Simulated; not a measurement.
# Pd2I4Cs4Br8, a composed functional: a self-consistent calculation at fixed positions

Program: an electronic-structure code (development build), plane waves with its own PAW datasets. The cell is strained, with displaced atoms. It was generated, and needn't be a real material.

## Input

Lengths are in Å, energies in eV and positions fractional. Keys for the starting density, mixing and convergence are left out.

```yaml
crystal:
  lattice:
    - [-0.07457, 8.294422, 8.890838]
    - [4.15466, -4.160564, 4.423056]
    - [4.174398, 4.133148, -4.467118]
  atoms:
    - { symbol: Pd, position: [0.00012, 0.998765, 0.012806] }
    - { symbol: Pd, position: [0.509983, 0.498391, 0.512369] }
    - { symbol: I, position: [0.185077, 0.166855, 0.829776] }
    - { symbol: I, position: [0.669176, 0.700175, 0.342574] }
    - { symbol: I, position: [0.322597, 0.324249, 0.66825] }
    - { symbol: I, position: [0.81587, 0.826576, 0.168704] }
    - { symbol: Cs, position: [0.370609, 0.863343, 0.107984] }
    - { symbol: Cs, position: [0.896584, 0.364102, 0.628364] }
    - { symbol: Cs, position: [0.123115, 0.617902, 0.364757] }
    - { symbol: Cs, position: [0.625663, 0.140848, 0.863629] }
    - { symbol: Br, position: [0.096571, 0.107294, 0.306343] }
    - { symbol: Br, position: [0.607109, 0.59274, 0.812531] }
    - { symbol: Br, position: [0.097465, 0.702692, 0.893548] }
    - { symbol: Br, position: [0.599567, 0.206033, 0.399965] }
    - { symbol: Br, position: [0.400157, 0.371909, 0.184064] }
    - { symbol: Br, position: [0.900467, 0.886985, 0.68822] }
    - { symbol: Br, position: [0.398487, 0.805762, 0.609688] }
    - { symbol: Br, position: [0.908809, 0.329045, 0.113738] }
kpoints:
  mp_grid: { grid: [2, 3, 3], shift: [0.5, 0.0, 0.0] }
magnetization:
  spin_polarized: false
scf:
  occupations: { method: fermi_dirac, width: 0.0485 }
  lower_state_search: "off"
hamiltonian:
  pseudopotentials: { kind: paw }
  xc: { exchange: pbe, correlation: lda }
basis:
  ecutwfc: 420
```

## Result

- Free energy: -89879.0416 eV per cell, -4993.2801 eV per atom (its zero depends on the PAW datasets)
- Energy extrapolated to zero smearing: -89879.0416 eV per cell
- Valence electrons: 196
- k-points at the start of the run: 9
- Spin: not polarised

Electrons near each atom are the smooth valence density's integral over a sphere (radii in Å: Pd 1.40, I 1.40, Cs 1.40, Br 1.40). The spheres may overlap, only waves up to 11 Å⁻¹ are summed, and the values aren't ionic charges.

| Atom | Electrons |
|---|---|
| Pd 1 | 17.51 |
| Pd 2 | 17.52 |
| I 3 | 15.12 |
| I 4 | 15.12 |
| I 5 | 15.11 |
| I 6 | 15.12 |
| Cs 7 | 6.70 |
| Cs 8 | 6.71 |
| Cs 9 | 6.70 |
| Cs 10 | 6.70 |
| Br 11 | 6.27 |
| Br 12 | 6.22 |
| Br 13 | 6.23 |
| Br 14 | 6.28 |
| Br 15 | 6.12 |
| Br 16 | 6.14 |
| Br 17 | 6.15 |
| Br 18 | 6.14 |

Long-wave Fourier components of the smooth valence density, as its integral over the cell times exp(-iG·r), in electrons:

| h k l | d, Å | Re | Im |
|---|---|---|---|
| 1 0 0 | 12.129 | -0.51 | -0.19 |
| 0 0 1 | 6.873 | -0.41 | 1.30 |
| 0 1 0 | 6.858 | 1.48 | -0.06 |
| 1 0 -1 | 6.110 | 10.4 | 0.78 |
| 2 0 0 | 6.065 | 11.1 | -3.12 |
| 0 1 -1 | 6.064 | 11.1 | 3.32 |
| 1 1 0 | 6.046 | 6.87 | -0.14 |
| 1 -1 0 | 5.896 | 67.6 | -0.53 |
| 1 0 1 | 5.858 | 66.9 | -5.33 |
| 1 1 -1 | 5.581 | 0.16 | -1.91 |
| 1 -1 1 | 5.280 | 3.40 | -2.46 |
| 2 0 -1 | 4.663 | -0.18 | 4.59 |
| 2 1 0 | 4.611 | -2.15 | -0.40 |
| 2 -1 0 | 4.479 | -5.83 | 2.74 |

This state isn't known to be the ground state.
